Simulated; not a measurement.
# Sb2Te2Cl2, PBE: a self-consistent calculation at fixed positions

Program: an electronic-structure code (development build), plane waves with its own PAW datasets. The cell is a known structure type with other elements put in, then strained and with its atoms displaced. It was generated, and needn't be a real material.

## Input

Lengths are in Å, energies in eV and positions fractional. Keys for the starting density, mixing and convergence are left out.

```yaml
crystal:
  lattice:
    - [7.282515, -0.011138, -0.318428]
    - [0.219432, 5.61545, 3.808747]
    - [-1.297297, -0.909465, 3.807106]
  atoms:
    - { symbol: Sb, position: [0.772523, 0.522308, 0.65933] }
    - { symbol: Sb, position: [0.250286, 0.491355, 0.368509] }
    - { symbol: Te, position: [0.077411, 0.227195, 0.904695] }
    - { symbol: Te, position: [0.929877, 0.735913, 0.075798] }
    - { symbol: Cl, position: [0.631641, 0.210191, 0.183738] }
    - { symbol: Cl, position: [0.360476, 0.806962, 0.793795] }
kpoints:
  mp_grid: { grid: [3, 3, 5], shift: [0.0, 0.0, 0.0] }
magnetization:
  spin_polarized: false
scf:
  occupations: { method: fermi_dirac }
  lower_state_search: "off"
hamiltonian:
  pseudopotentials: { kind: paw }
  xc: pbe
basis:
  ecutwfc: 420
```

## Result

- Free energy: -29088.7191 eV per cell, -4848.1199 eV per atom (its zero depends on the PAW datasets)
- Energy extrapolated to zero smearing: -29088.7108 eV per cell
- Valence electrons: 76
- k-points at the start of the run: 23
- Spin: not polarised

Electrons near each atom are the smooth valence density's integral over a sphere (radii in Å: Sb 1.40, Te 1.40, Cl 1.28). The spheres may overlap, only waves up to 11 Å⁻¹ are summed, and the values aren't ionic charges.

| Atom | Electrons |
|---|---|
| Sb 1 | 13.10 |
| Sb 2 | 13.00 |
| Te 3 | 14.11 |
| Te 4 | 14.34 |
| Cl 5 | 6.12 |
| Cl 6 | 6.12 |

Long-wave Fourier components of the smooth valence density, as its integral over the cell times exp(-iG·r), in electrons:

| h k l | d, Å | Re | Im |
|---|---|---|---|
| 1 0 0 | 6.752 | 18.8 | -0.89 |
| 0 1 0 | 6.358 | -21.3 | 0.94 |
| 1 1 0 | 4.984 | -8.96 | -0.73 |
| 1 -1 0 | 4.340 | 2.50 | -2.31 |
| 1 0 -1 | 3.844 | 19.0 | -0.39 |
| 1 -1 -1 | 3.826 | 2.61 | -4.76 |
| 0 1 1 | 3.756 | 15.3 | 0.57 |
| 0 0 1 | 3.612 | 9.21 | 2.39 |
| 2 0 0 | 3.376 | -7.46 | 2.07 |
| 0 2 0 | 3.179 | -7.24 | -5.38 |
| 2 1 0 | 3.168 | -5.37 | -4.31 |
| 2 0 -1 | 3.122 | 21.7 | -1.06 |
| 1 2 0 | 3.042 | -5.35 | -4.85 |
| 2 -1 -1 | 3.020 | 12.0 | -3.90 |

This state isn't known to be the ground state.
